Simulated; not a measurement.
# S5SmSe, r2SCAN: a self-consistent calculation at fixed positions

Program: an electronic-structure code (development build), plane waves with its own PAW datasets. The cell is a crystal's, with a point defect. It was generated, and needn't be a real material.

## Input

Lengths are in Å, energies in eV and positions fractional. Keys for the starting density, mixing and convergence are left out.

```yaml
crystal:
  lattice:
    - [6.117275, 0.006036, 0.001793]
    - [-3.05341, 5.29552, 0.004485]
    - [0.001458, 0.005053, 4.979292]
  atoms:
    - { symbol: S, position: [0.473204, 0.981141, 0.498071] }
    - { symbol: S, position: [0.503699, 0.51916, 0.542097] }
    - { symbol: S, position: [0.021226, 0.502279, 0.484657] }
    - { symbol: Sm, position: [0.026657, 0.005949, 0.014707] }
    - { symbol: S, position: [0.328773, 0.677999, 0.989978] }
    - { symbol: S, position: [0.683663, 0.313842, 0.960897] }
    - { symbol: Se, position: [0.974142, 0.192782, 0.462607] }
kpoints:
  mp_grid: { grid: [4, 4, 4], shift: [0.0, 0.0, 0.5] }
magnetization:
  spin_polarized: false
scf:
  occupations: { method: fermi_dirac, width: 0.0865 }
  lower_state_search: standard
hamiltonian:
  pseudopotentials: { kind: paw }
  xc: r2scan
total_charge: -1
basis:
  ecutwfc: 500
```

## Result

- Free energy: -18248.2979 eV per cell, -2606.8997 eV per atom (its zero depends on the PAW datasets)
- Energy extrapolated to zero smearing: -18248.1942 eV per cell
- Valence electrons: 63
- k-points at the start of the run: 32
- Spin: not polarised

Electrons near each atom are the smooth valence density's integral over a sphere (radii in Å: S 1.32, Sm 1.40, Se 1.40). The spheres may overlap, only waves up to 11 Å⁻¹ are summed, and the values aren't ionic charges.

| Atom | Electrons |
|---|---|
| S 1 | 5.04 |
| S 2 | 5.02 |
| S 3 | 6.09 |
| Sm 4 | 13.70 |
| S 5 | 5.06 |
| S 6 | 5.06 |
| Se 7 | 15.98 |

Long-wave Fourier components of the smooth valence density, as its integral over the cell times exp(-iG·r), in electrons:

| h k l | d, Å | Re | Im |
|---|---|---|---|
| 1 0 0 | 5.302 | 17.2 | -0.93 |
| 0 1 0 | 5.298 | 8.88 | -12.5 |
| 1 -1 0 | 5.293 | 4.65 | 13.1 |
| 0 0 1 | 4.979 | -5.31 | -2.27 |
| 1 0 1 | 3.632 | -1.67 | -7.91 |
| 0 1 1 | 3.632 | 4.15 | 6.84 |
| 1 -1 -1 | 3.628 | 3.77 | -12.0 |
| 1 0 -1 | 3.627 | -0.98 | 2.65 |
| 1 -1 1 | 3.626 | 9.82 | -14.0 |
| 0 1 -1 | 3.625 | 8.64 | 12.7 |
| 1 1 0 | 3.062 | 16.9 | -12.3 |
| 2 -1 0 | 3.059 | 11.3 | 9.06 |
| 1 -2 0 | 3.056 | 2.03 | 4.05 |
| 2 0 0 | 2.651 | 20.4 | 0.87 |

This state isn't known to be the ground state.
